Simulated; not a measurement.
# Ba4O12Mn2W2, PBE +U: a self-consistent calculation at fixed positions

Program: an electronic-structure code (development build), plane waves with its own PAW datasets. The cell matches entry 1528638 of the Crystallography Open Database, at 0.983 times its volume per atom.

## Input

Lengths are in Å, energies in eV and positions fractional. Keys for the starting density, mixing and convergence are left out.

```yaml
crystal:
  lattice:
    - [4.07283338, 4.07283338, 8.14566676]
    - [8.14566676, 4.07283338, 4.07283338]
    - [4.07283338, 8.14566676, 4.07283338]
  atoms:
    - { symbol: Ba, position: [0.125, 0.125, 0.125] }
    - { symbol: Ba, position: [0.625, 0.625, 0.625] }
    - { symbol: Ba, position: [0.375, 0.375, 0.375] }
    - { symbol: Ba, position: [0.875, 0.875, 0.875] }
    - { symbol: O, position: [0.375, 0.875, 0.375] }
    - { symbol: O, position: [0.875, 0.375, 0.875] }
    - { symbol: O, position: [0.375, 0.375, 0.875] }
    - { symbol: O, position: [0.875, 0.875, 0.375] }
    - { symbol: O, position: [0.125, 0.625, 0.125] }
    - { symbol: O, position: [0.625, 0.125, 0.625] }
    - { symbol: O, position: [0.125, 0.125, 0.625] }
    - { symbol: O, position: [0.625, 0.625, 0.125] }
    - { symbol: O, position: [0.375, 0.875, 0.875] }
    - { symbol: O, position: [0.875, 0.375, 0.375] }
    - { symbol: O, position: [0.125, 0.625, 0.625] }
    - { symbol: O, position: [0.625, 0.125, 0.125] }
    - { symbol: Mn, position: [0.0, 0.0, 0.0], spin: 4.5 }
    - { symbol: Mn, position: [0.5, 0.5, 0.5], spin: -4.5 }
    - { symbol: W, position: [0.25, 0.25, 0.25], spin: 1.0 }
    - { symbol: W, position: [0.75, 0.75, 0.75], spin: -1.0 }
kpoints:
  mp_grid: { grid: [4, 4, 4], shift: [0.0, 0.0, 0.0] }
magnetization:
  spin_polarized: true
scf:
  occupations: { method: fermi_dirac }
hamiltonian:
  pseudopotentials: { kind: paw }
  xc: pbe
  hubbard:
    projectors: all-electron-ortho-atomic
    sites: [{ species: Mn, l: d, u_eff: 5.99 }]
basis:
  ecutwfc: 420
```

## Result

- Free energy: -59189.0235 eV per cell, -2959.4512 eV per atom (its zero depends on the PAW datasets)
- Energy extrapolated to zero smearing: -59189.0217 eV per cell
- Valence electrons: 170
- k-points at the start of the run: 13
- Spin: collinear
- Total spin moment of the cell: about 0.0 μB

Electrons near each atom are the smooth valence density's integral over a sphere (radii in Å: Ba 1.40, O 0.95, Mn 1.40, W 1.40). The spheres may overlap, only waves up to 11 Å⁻¹ are summed, and the values aren't ionic charges. The spin moments are the program's own, from other spheres that don't overlap.

| Atom | Electrons | Spin moment, μB |
|---|---|---|
| Ba 1 | 7.41 | 0.00 |
| Ba 2 | 7.41 | 0.00 |
| Ba 3 | 7.41 | 0.00 |
| Ba 4 | 7.41 | 0.00 |
| O 5 | 5.70 | -0.01 |
| O 6 | 5.70 | 0.01 |
| O 7 | 5.70 | -0.01 |
| O 8 | 5.70 | 0.01 |
| O 9 | 5.70 | 0.01 |
| O 10 | 5.70 | -0.01 |
| O 11 | 5.70 | 0.01 |
| O 12 | 5.70 | -0.01 |
| O 13 | 5.70 | 0.01 |
| O 14 | 5.70 | -0.01 |
| O 15 | 5.70 | -0.01 |
| O 16 | 5.70 | 0.01 |
| Mn 17 | 14.79 | 4.05 |
| Mn 18 | 14.79 | -4.05 |
| W 19 | 12.66 | 0.00 |
| W 20 | 12.66 | 0.00 |

Long-wave Fourier components of the smooth valence density, as the integral over the cell of the density times exp(-iG·r), in electrons:

| h k l | d, Å | Re | Im |
|---|---|---|---|
| 2 2 2 | 4.703 | 4.68 | 0.00 |
| 0 1 1 | 4.703 | 4.68 | 0.00 |
| 1 0 1 | 4.703 | 4.68 | 0.00 |
| 1 1 0 | 4.703 | 4.68 | 0.00 |
| 1 1 2 | 4.073 | 41.9 | 0.00 |
| 1 2 1 | 4.073 | 41.9 | 0.00 |
| 2 1 1 | 4.073 | 41.9 | 0.00 |
| 2 3 3 | 2.880 | 28.8 | 0.00 |
| 3 3 2 | 2.880 | 28.8 | 0.00 |
| 0 1 -1 | 2.880 | 28.8 | 0.00 |
| 1 0 -1 | 2.880 | 28.8 | 0.00 |
| 1 -1 0 | 2.880 | 28.8 | 0.00 |
| 3 2 3 | 2.880 | 28.8 | 0.00 |
| 3 3 4 | 2.456 | 7.16 | 0.00 |

This state isn't known to be the ground state.
